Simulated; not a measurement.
# CdRb2Se2O6, r2SCAN: a self-consistent calculation at fixed positions

Program: an electronic-structure code (development build), plane waves with its own PAW datasets. The cell is a known structure type with other elements put in, then strained and with its atoms displaced. It was generated, and needn't be a real material.

## Input

Lengths are in Å, energies in eV and positions fractional. Keys for the starting density, mixing and convergence are left out.

```yaml
crystal:
  lattice:
    - [5.751225, 0.01096, -0.089435]
    - [-2.866121, 4.88861, 0.068416]
    - [-2.974417, 1.657084, 6.719346]
  atoms:
    - { symbol: Cd, position: [0.004327, 0.000532, 0.006202] }
    - { symbol: Rb, position: [0.803582, 0.195019, 0.409644] }
    - { symbol: Rb, position: [0.207062, 0.80523, 0.600614] }
    - { symbol: Se, position: [0.630301, 0.374883, 0.87883] }
    - { symbol: Se, position: [0.365934, 0.621438, 0.114541] }
    - { symbol: O, position: [0.743502, 0.249544, 0.772556] }
    - { symbol: O, position: [0.742623, 0.726835, 0.766821] }
    - { symbol: O, position: [0.280319, 0.259934, 0.764875] }
    - { symbol: O, position: [0.265311, 0.745358, 0.234295] }
    - { symbol: O, position: [0.709778, 0.750619, 0.228884] }
    - { symbol: O, position: [0.243945, 0.277775, 0.227763] }
kpoints:
  mp_grid: { grid: [4, 4, 3], shift: [0.0, 0.5, 0.5] }
magnetization:
  spin_polarized: false
scf:
  occupations: { method: fermi_dirac }
  lower_state_search: "off"
hamiltonian:
  pseudopotentials: { kind: paw }
  xc: r2scan
basis:
  ecutwfc: 500
```

## Result

- Free energy: -29191.6789 eV per cell, -2653.7890 eV per atom (its zero depends on the PAW datasets)
- Energy extrapolated to zero smearing: -29191.6789 eV per cell
- Valence electrons: 106
- k-points at the start of the run: 24
- Spin: not polarised

Electrons near each atom are the smooth valence density's integral over a sphere (radii in Å: Cd 1.40, Rb 1.40, Se 1.40, O 0.95). The spheres may overlap, only waves up to 11 Å⁻¹ are summed, and the values aren't ionic charges.

| Atom | Electrons |
|---|---|
| Cd 1 | 18.60 |
| Rb 2 | 7.47 |
| Rb 3 | 7.47 |
| Se 4 | 16.78 |
| Se 5 | 16.92 |
| O 6 | 5.76 |
| O 7 | 5.76 |
| O 8 | 5.75 |
| O 9 | 5.74 |
| O 10 | 5.77 |
| O 11 | 5.80 |

Long-wave Fourier components of the smooth valence density, as its integral over the cell times exp(-iG·r), in electrons:

| h k l | d, Å | Re | Im |
|---|---|---|---|
| 0 0 1 | 6.664 | 31.1 | 0.15 |
| 1 -1 -1 | 4.839 | -1.14 | 0.58 |
| 1 0 0 | 4.795 | -0.47 | -0.84 |
| 0 1 0 | 4.743 | -0.03 | -0.22 |
| 1 0 -1 | 4.487 | 17.2 | 0.29 |
| 0 1 1 | 4.412 | 15.5 | -0.64 |
| 1 -1 0 | 4.380 | 16.0 | 1.67 |
| 1 -1 -2 | 3.573 | -15.9 | 1.37 |
| 1 0 1 | 3.485 | -15.5 | -1.53 |
| 0 1 -1 | 3.480 | -15.8 | 0.67 |
| 0 0 2 | 3.332 | -8.01 | -1.53 |
| 1 0 -2 | 3.148 | 42.2 | 0.62 |
| 0 1 2 | 3.111 | 39.7 | -1.06 |
| 1 -1 1 | 3.063 | 40.7 | -0.67 |

This state isn't known to be the ground state.
